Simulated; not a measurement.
# Te4As4, PBE: a self-consistent calculation at fixed positions

Program: an electronic-structure code (development build), plane waves with its own PAW datasets. The cell is a known structure type with other elements put in, then strained and with its atoms displaced. It was generated, and needn't be a real material.

## Input

Lengths are in Å, energies in eV and positions fractional. Keys for the starting density, mixing and convergence are left out.

```yaml
crystal:
  lattice:
    - [7.358657, 0.068705, 0.08515]
    - [0.063393, 6.849596, 0.019545]
    - [0.047707, 0.011868, 4.124054]
  atoms:
    - { symbol: Te, position: [0.217763, 0.014691, 0.196237] }
    - { symbol: Te, position: [0.759199, 0.99023, 0.78307] }
    - { symbol: Te, position: [0.661916, 0.489896, 0.786108] }
    - { symbol: Te, position: [0.311268, 0.509388, 0.219158] }
    - { symbol: As, position: [0.547271, 0.183454, 0.225523] }
    - { symbol: As, position: [0.386551, 0.838901, 0.683677] }
    - { symbol: As, position: [0.123226, 0.286618, 0.771848] }
    - { symbol: As, position: [0.925869, 0.705234, 0.260015] }
kpoints:
  mp_grid: { grid: [3, 3, 5], shift: [0.0, 0.5, 0.0] }
magnetization:
  spin_polarized: false
scf:
  occupations: { method: fermi_dirac }
  lower_state_search: "off"
hamiltonian:
  pseudopotentials: { kind: paw }
  xc: pbe
basis:
  ecutwfc: 420
```

## Result

- Free energy: -47340.4015 eV per cell, -5917.5502 eV per atom (its zero depends on the PAW datasets)
- Energy extrapolated to zero smearing: -47340.2977 eV per cell
- Valence electrons: 124
- k-points at the start of the run: 23
- Spin: not polarised

Electrons near each atom are the smooth valence density's integral over a sphere (radii in Å: Te 1.40, As 1.40). The spheres may overlap, only waves up to 11 Å⁻¹ are summed, and the values aren't ionic charges.

| Atom | Electrons |
|---|---|
| Te 1 | 14.15 |
| Te 2 | 13.97 |
| Te 3 | 13.95 |
| Te 4 | 14.02 |
| As 5 | 13.94 |
| As 6 | 13.91 |
| As 7 | 13.84 |
| As 8 | 13.66 |

Long-wave Fourier components of the smooth valence density, as its integral over the cell times exp(-iG·r), in electrons:

| h k l | d, Å | Re | Im |
|---|---|---|---|
| 1 0 0 | 7.356 | -10.6 | -9.24 |
| 0 1 0 | 6.849 | 5.76 | -1.58 |
| 1 1 0 | 5.059 | -4.66 | 3.77 |
| 1 -1 0 | 4.967 | 3.81 | -6.13 |
| 0 0 1 | 4.123 | 9.04 | -0.54 |
| 2 0 0 | 3.678 | -15.6 | -2.56 |
| 1 0 1 | 3.633 | -15.6 | -1.27 |
| 1 0 -1 | 3.562 | 17.4 | 3.09 |
| 0 1 1 | 3.541 | 1.83 | -5.71 |
| 0 1 -1 | 3.524 | -3.01 | -9.59 |
| 0 2 0 | 3.424 | 10.2 | 0.20 |
| 2 1 0 | 3.266 | -38.9 | 1.60 |
| 1 1 1 | 3.228 | 31.5 | 4.59 |
| 2 -1 0 | 3.216 | 28.9 | 3.16 |

This state isn't known to be the ground state.
